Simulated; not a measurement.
# AlH3, PBE: a self-consistent calculation at fixed positions

Program: an electronic-structure code (development build), plane waves with its own PAW datasets. The system is an isolated atom, molecule or cluster in a periodic box.

## Input

Lengths are in Å, energies in eV and positions fractional. Keys for the starting density, mixing and convergence are left out.

```yaml
crystal:
  lattice:
    - [10.765786, 0.0, 0.0]
    - [0.0, 9.757915, 0.0]
    - [0.0, 0.0, 10.332825]
  atoms:
    - { symbol: Al, position: [0.484606746, 0.478528708, 0.505723359] }
    - { symbol: H, position: [0.46005126, 0.573181391, 0.403070754] }
    - { symbol: H, position: [0.613139305, 0.426818609, 0.53289626] }
    - { symbol: H, position: [0.386860695, 0.436459493, 0.596929246] }
kpoints:
  mp_grid: { grid: [1, 1, 1], shift: [0.0, 0.0, 0.0] }
magnetization:
  spin_polarized: false
scf:
  occupations: { method: fermi_dirac }
  lower_state_search: "off"
hamiltonian:
  pseudopotentials: { kind: paw }
  xc: pbe
basis:
  ecutwfc: 420
```

## Result

- Free energy: -583.2830 eV per cell, -145.8208 eV per atom (its zero depends on the PAW datasets)
- Energy extrapolated to zero smearing: -583.2830 eV per cell
- Valence electrons: 6
- k-points at the start of the run: 1
- Spin: not polarised

Electrons near each atom are the smooth valence density's integral over a sphere (radii in Å: Al 1.40, H 0.66). The spheres may overlap, only waves up to 11 Å⁻¹ are summed, and the values aren't ionic charges.

| Atom | Electrons |
|---|---|
| Al 1 | 2.65 |
| H 2 | 0.76 |
| H 3 | 0.72 |
| H 4 | 0.74 |

Long-wave Fourier components of the smooth valence density, as its integral over the cell times exp(-iG·r), in electrons:

| h k l | d, Å | Re | Im |
|---|---|---|---|
| 1 0 0 | 10.766 | -4.96 | -0.49 |
| 0 0 1 | 10.333 | -5.13 | 0.33 |
| 0 1 0 | 9.758 | -5.20 | -0.73 |
| 1 0 1 | 7.455 | 4.38 | 0.17 |
| 1 0 -1 | 7.455 | 4.10 | 0.40 |
| 1 1 0 | 7.230 | 4.48 | 0.91 |
| 1 -1 0 | 7.230 | 4.14 | -0.03 |
| 0 1 1 | 7.094 | 5.18 | 0.39 |
| 0 1 -1 | 7.094 | 3.73 | 0.96 |
| 1 1 1 | 5.924 | -4.60 | -0.79 |
| 1 1 -1 | 5.924 | -3.13 | -0.64 |
| 1 -1 1 | 5.924 | -3.02 | 0.45 |
| 1 -1 -1 | 5.924 | -3.98 | -0.09 |
| 2 0 0 | 5.383 | 2.60 | 0.77 |

This state isn't known to be the ground state.
